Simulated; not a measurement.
# H2O2ZnC2, a composed functional: a self-consistent calculation at fixed positions

Program: an electronic-structure code (development build), plane waves with its own PAW datasets. The cell is a known structure type with other elements put in, at an estimated volume. It was generated, and needn't be a real material.

## Input

Lengths are in Å, energies in eV and positions fractional. Keys for the starting density, mixing and convergence are left out.

```yaml
crystal:
  lattice:
    - [2.703698, 0.0, 0.0]
    - [-1.351844, 2.341471, 0.0]
    - [0.0, 0.0, 28.430949]
  atoms:
    - { symbol: H, position: [0.66667, 0.33333, 0.38552] }
    - { symbol: O, position: [0.66667, 0.33333, 0.41882] }
    - { symbol: Zn, position: [0.0, 0.0, 0.45953] }
    - { symbol: O, position: [0.33333, 0.66667, 0.49966] }
    - { symbol: H, position: [0.33333, 0.66667, 0.53303] }
    - { symbol: C, position: [0.0, 0.0, 0.61502] }
    - { symbol: C, position: [0.66667, 0.33333, 0.61502] }
kpoints:
  mp_grid: { grid: [8, 8, 1], shift: [0.0, 0.0, 0.5] }
magnetization:
  spin_polarized: false
scf:
  occupations: { method: fermi_dirac, width: 0.0235 }
  lower_state_search: "off"
hamiltonian:
  pseudopotentials: { kind: paw }
  xc: { exchange: { rpbe: 0.82, pbe: 0.18 }, correlation: pbe }
basis:
  ecutwfc: 420
```

## Result

- Free energy: -4994.6025 eV per cell, -713.5146 eV per atom (its zero depends on the PAW datasets)
- Energy extrapolated to zero smearing: -4994.6002 eV per cell
- Valence electrons: 34
- k-points at the start of the run: 10
- Spin: not polarised

Electrons near each atom are the smooth valence density's integral over a sphere (radii in Å: H 0.66, O 0.95, Zn 1.40, C 1.06). The spheres may overlap, only waves up to 11 Å⁻¹ are summed, and the values aren't ionic charges.

| Atom | Electrons |
|---|---|
| H 1 | 1.11 |
| O 2 | 6.01 |
| Zn 3 | 12.82 |
| O 4 | 6.01 |
| H 5 | 1.10 |
| C 6 | 4.14 |
| C 7 | 4.13 |

Long-wave Fourier components of the smooth valence density, as its integral over the cell times exp(-iG·r), in electrons:

| h k l | d, Å | Re | Im |
|---|---|---|---|
| 0 0 1 | 28.431 | -30.5 | -1.12 |
| 0 0 2 | 14.216 | 21.3 | 3.66 |
| 0 0 3 | 9.477 | -10.4 | -7.87 |
| 0 0 4 | 7.108 | 1.80 | 12.5 |
| 0 0 5 | 5.686 | 2.25 | -15.4 |
| 0 0 6 | 4.739 | -1.91 | 15.1 |
| 0 0 7 | 4.062 | -0.73 | -11.3 |
| 0 0 8 | 3.554 | 3.10 | 5.71 |
| 0 0 9 | 3.159 | -3.57 | -0.37 |
| 0 0 10 | 2.843 | 2.03 | -2.88 |
| 0 0 11 | 2.585 | 0.50 | 3.45 |
| 0 0 12 | 2.369 | -2.68 | -2.03 |
| 0 1 0 | 2.341 | 4.03 | -1.43 |
| 1 0 0 | 2.341 | 4.03 | 1.43 |

This state isn't known to be the ground state.
